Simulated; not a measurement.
# I2Na2O8, PBE: a self-consistent calculation at fixed positions

Program: an electronic-structure code (development build), plane waves with its own PAW datasets. The cell matches entry 2106357 of the Crystallography Open Database, at 1.003 times its volume per atom.

## Input

Lengths are in Å, energies in eV and positions fractional. Keys for the starting density, mixing and convergence are left out.

```yaml
crystal:
  lattice:
    - [0.0, 5.342642, 0.0]
    - [5.342642, 0.0, 0.0]
    - [2.671321, 2.671321, -5.979815]
  atoms:
    - { symbol: I, position: [0.0, 0.0, 0.0] }
    - { symbol: I, position: [0.75, 0.25, 0.5] }
    - { symbol: Na, position: [0.5, 0.5, 0.0] }
    - { symbol: Na, position: [0.25, 0.75, 0.5] }
    - { symbol: O, position: [0.2307, 0.8465, 0.8388] }
    - { symbol: O, position: [0.5965, 0.1805, 0.3388] }
    - { symbol: O, position: [0.9305, 0.3147, 0.8388] }
    - { symbol: O, position: [0.0647, 0.4807, 0.3388] }
    - { symbol: O, position: [0.5193, 0.4035, 0.6612] }
    - { symbol: O, position: [0.1535, 0.0695, 0.1612] }
    - { symbol: O, position: [0.8195, 0.9353, 0.6612] }
    - { symbol: O, position: [0.6853, 0.7693, 0.1612] }
kpoints:
  mp_grid: { grid: [4, 4, 3], shift: [0.0, 0.0, 0.0] }
magnetization:
  spin_polarized: false
scf:
  occupations: { method: fermi_dirac, width: 0.1296 }
  lower_state_search: "off"
hamiltonian:
  pseudopotentials: { kind: paw }
  xc: pbe
basis:
  ecutwfc: 420
```

## Result

- Free energy: -22525.4214 eV per cell, -1877.1184 eV per atom (its zero depends on the PAW datasets)
- Energy extrapolated to zero smearing: -22525.4213 eV per cell
- Valence electrons: 100
- k-points at the start of the run: 26
- Spin: not polarised

Electrons near each atom are the smooth valence density's integral over a sphere (radii in Å: I 1.40, Na 1.40, O 0.95). The spheres may overlap, only waves up to 11 Å⁻¹ are summed, and the values aren't ionic charges.

| Atom | Electrons |
|---|---|
| I 1 | 16.83 |
| I 2 | 16.83 |
| Na 3 | 8.22 |
| Na 4 | 8.22 |
| O 5 | 5.74 |
| O 6 | 5.73 |
| O 7 | 5.73 |
| O 8 | 5.73 |
| O 9 | 5.74 |
| O 10 | 5.73 |
| O 11 | 5.73 |
| O 12 | 5.73 |

Long-wave Fourier components of the smooth valence density, as its integral over the cell times exp(-iG·r), in electrons:

| h k l | d, Å | Re | Im |
|---|---|---|---|
| 0 1 0 | 4.878 | 9.35 | -9.35 |
| 0 1 1 | 4.878 | 9.35 | 9.35 |
| 1 0 0 | 4.878 | 9.35 | 9.35 |
| 1 0 1 | 4.878 | 9.35 | -9.35 |
| 0 1 -1 | 3.195 | 8.24 | 8.24 |
| 1 0 -1 | 3.195 | 8.24 | -8.24 |
| 0 1 2 | 3.195 | 8.24 | -8.24 |
| 1 0 2 | 3.195 | 8.24 | 8.24 |
| 1 1 0 | 3.194 | 35.2 | 0.00 |
| 1 1 2 | 3.194 | 35.2 | 0.00 |
| 1 -1 1 | 3.194 | 35.2 | 0.00 |
| 1 -1 -1 | 3.194 | 35.2 | 0.00 |
| 0 0 2 | 2.990 | 17.3 | 0.00 |
| 0 2 1 | 2.671 | 9.25 | 0.00 |

This state isn't known to be the ground state.
